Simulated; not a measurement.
# InLi2Au, r2SCAN: a self-consistent calculation at fixed positions

Program: an electronic-structure code (development build), plane waves with its own PAW datasets. The cell is strained, with displaced atoms. It was generated, and needn't be a real material.

## Input

Lengths are in Å, energies in eV and positions fractional. Keys for the starting density, mixing and convergence are left out.

```yaml
crystal:
  lattice:
    - [0.099382, 3.229307, 3.231003]
    - [3.334434, 0.127631, 3.202754]
    - [3.317622, 3.184246, 0.144443]
  atoms:
    - { symbol: In, position: [0.042386, 0.98797, 0.00761] }
    - { symbol: Li, position: [0.226398, 0.247211, 0.259944] }
    - { symbol: Au, position: [0.712163, 0.751286, 0.748403] }
    - { symbol: Li, position: [0.51022, 0.482182, 0.503361] }
kpoints:
  mp_grid: { grid: [5, 5, 5], shift: [0.5, 0.0, 0.0] }
magnetization:
  spin_polarized: false
scf:
  occupations: { method: gaussian, width: 0.0117 }
  lower_state_search: "off"
hamiltonian:
  pseudopotentials: { kind: paw }
  xc: r2scan
basis:
  ecutwfc: 500
```

## Result

- Free energy: -19187.1648 eV per cell, -4796.7912 eV per atom (its zero depends on the PAW datasets)
- Energy extrapolated to zero smearing: -19187.1646 eV per cell
- Valence electrons: 38
- k-points at the start of the run: 63
- Spin: not polarised

Electrons near each atom are the smooth valence density's integral over a sphere (radii in Å: In 1.40, Li 1.40, Au 1.40). The spheres may overlap, only waves up to 11 Å⁻¹ are summed, and the values aren't ionic charges.

| Atom | Electrons |
|---|---|
| In 1 | 11.71 |
| Li 2 | 2.78 |
| Au 3 | 18.03 |
| Li 4 | 2.83 |

Long-wave Fourier components of the smooth valence density, as its integral over the cell times exp(-iG·r), in electrons:

| h k l | d, Å | Re | Im |
|---|---|---|---|
| 1 1 1 | 3.823 | 9.81 | -13.7 |
| 1 0 0 | 3.671 | 3.52 | 9.06 |
| 0 1 0 | 3.621 | 6.83 | 11.9 |
| 0 0 1 | 3.596 | 6.38 | 11.1 |
| 0 1 1 | 3.274 | -4.46 | 0.49 |
| 1 1 0 | 3.140 | -4.10 | -4.50 |
| 1 0 1 | 3.139 | -4.31 | -5.76 |
| 1 2 1 | 2.307 | 17.2 | 1.48 |
| 1 1 2 | 2.294 | 16.9 | 0.60 |
| 2 1 1 | 2.283 | 15.7 | 1.55 |
| 1 -1 0 | 2.239 | 16.4 | 0.12 |
| 1 0 -1 | 2.227 | 16.5 | 0.95 |
| 0 1 -1 | 2.162 | 16.2 | 0.83 |
| 1 2 2 | 2.003 | 1.57 | 4.14 |

This state isn't known to be the ground state.
